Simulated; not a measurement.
# Sb2Cd2Mn2Se4, PBE: a self-consistent calculation at fixed positions

Program: an electronic-structure code (development build), plane waves with its own PAW datasets. The cell is a known structure type with other elements put in, then strained and with its atoms displaced. It was generated, and needn't be a real material.

## Input

Lengths are in Å, energies in eV and positions fractional. Keys for the starting density, mixing and convergence are left out.

```yaml
crystal:
  lattice:
    - [0.004608, 3.928595, 0.027301]
    - [6.432845, -1.956714, -0.020316]
    - [0.196123, -0.066864, -9.762164]
  atoms:
    - { symbol: Sb, position: [0.300477, 0.572266, 0.323761] }
    - { symbol: Sb, position: [0.679548, 0.43303, 0.677037] }
    - { symbol: Cd, position: [0.036048, 0.01818, 0.983081] }
    - { symbol: Cd, position: [2.4e-05, 0.966825, 0.484248] }
    - { symbol: Mn, position: [0.332361, 0.71941, 0.905099] }
    - { symbol: Mn, position: [0.64178, 0.267594, 0.081182] }
    - { symbol: Se, position: [0.424011, 0.682486, 0.534994] }
    - { symbol: Se, position: [0.658431, 0.315219, 0.462732] }
    - { symbol: Se, position: [0.861495, 0.782328, 0.260046] }
    - { symbol: Se, position: [0.082871, 0.171301, 0.759108] }
kpoints:
  mp_grid: { grid: [5, 3, 2], shift: [0.0, 0.0, 0.5] }
magnetization:
  spin_polarized: false
scf:
  occupations: { method: fermi_dirac }
  lower_state_search: "off"
hamiltonian:
  pseudopotentials: { kind: paw }
  xc: pbe
basis:
  ecutwfc: 420
```

## Result

- Free energy: -59138.1499 eV per cell, -5913.8150 eV per atom (its zero depends on the PAW datasets)
- Energy extrapolated to zero smearing: -59137.7323 eV per cell
- Valence electrons: 164
- k-points at the start of the run: 15
- Spin: not polarised

Electrons near each atom are the smooth valence density's integral over a sphere (radii in Å: Sb 1.40, Cd 1.40, Mn 1.40, Se 1.40). The spheres may overlap, only waves up to 11 Å⁻¹ are summed, and the values aren't ionic charges.

| Atom | Electrons |
|---|---|
| Sb 1 | 13.53 |
| Sb 2 | 13.33 |
| Cd 3 | 18.91 |
| Cd 4 | 18.77 |
| Mn 5 | 13.80 |
| Mn 6 | 13.86 |
| Se 7 | 15.54 |
| Se 8 | 15.34 |
| Se 9 | 15.32 |
| Se 10 | 15.11 |

Long-wave Fourier components of the smooth valence density, as its integral over the cell times exp(-iG·r), in electrons:

| h k l | d, Å | Re | Im |
|---|---|---|---|
| 0 0 1 | 9.761 | -17.9 | 1.03 |
| 0 1 0 | 6.434 | 6.10 | 3.21 |
| 0 1 1 | 5.425 | 34.6 | -4.83 |
| 0 1 -1 | 5.320 | 1.69 | -11.1 |
| 0 0 2 | 4.881 | 27.8 | 11.6 |
| 0 1 2 | 3.929 | 4.17 | 4.45 |
| 0 1 -2 | 3.849 | 40.8 | -7.89 |
| 1 0 0 | 3.760 | 10.5 | 2.98 |
| 1 -1 0 | 3.754 | 25.8 | -3.01 |
| 1 -1 -1 | 3.527 | 0.90 | -2.39 |
| 1 0 -1 | 3.517 | -3.28 | -10.0 |
| 1 0 1 | 3.500 | 20.9 | -7.64 |
| 1 -1 1 | 3.482 | -13.5 | 0.78 |
| 0 0 3 | 3.254 | -0.93 | -0.53 |

This state isn't known to be the ground state.
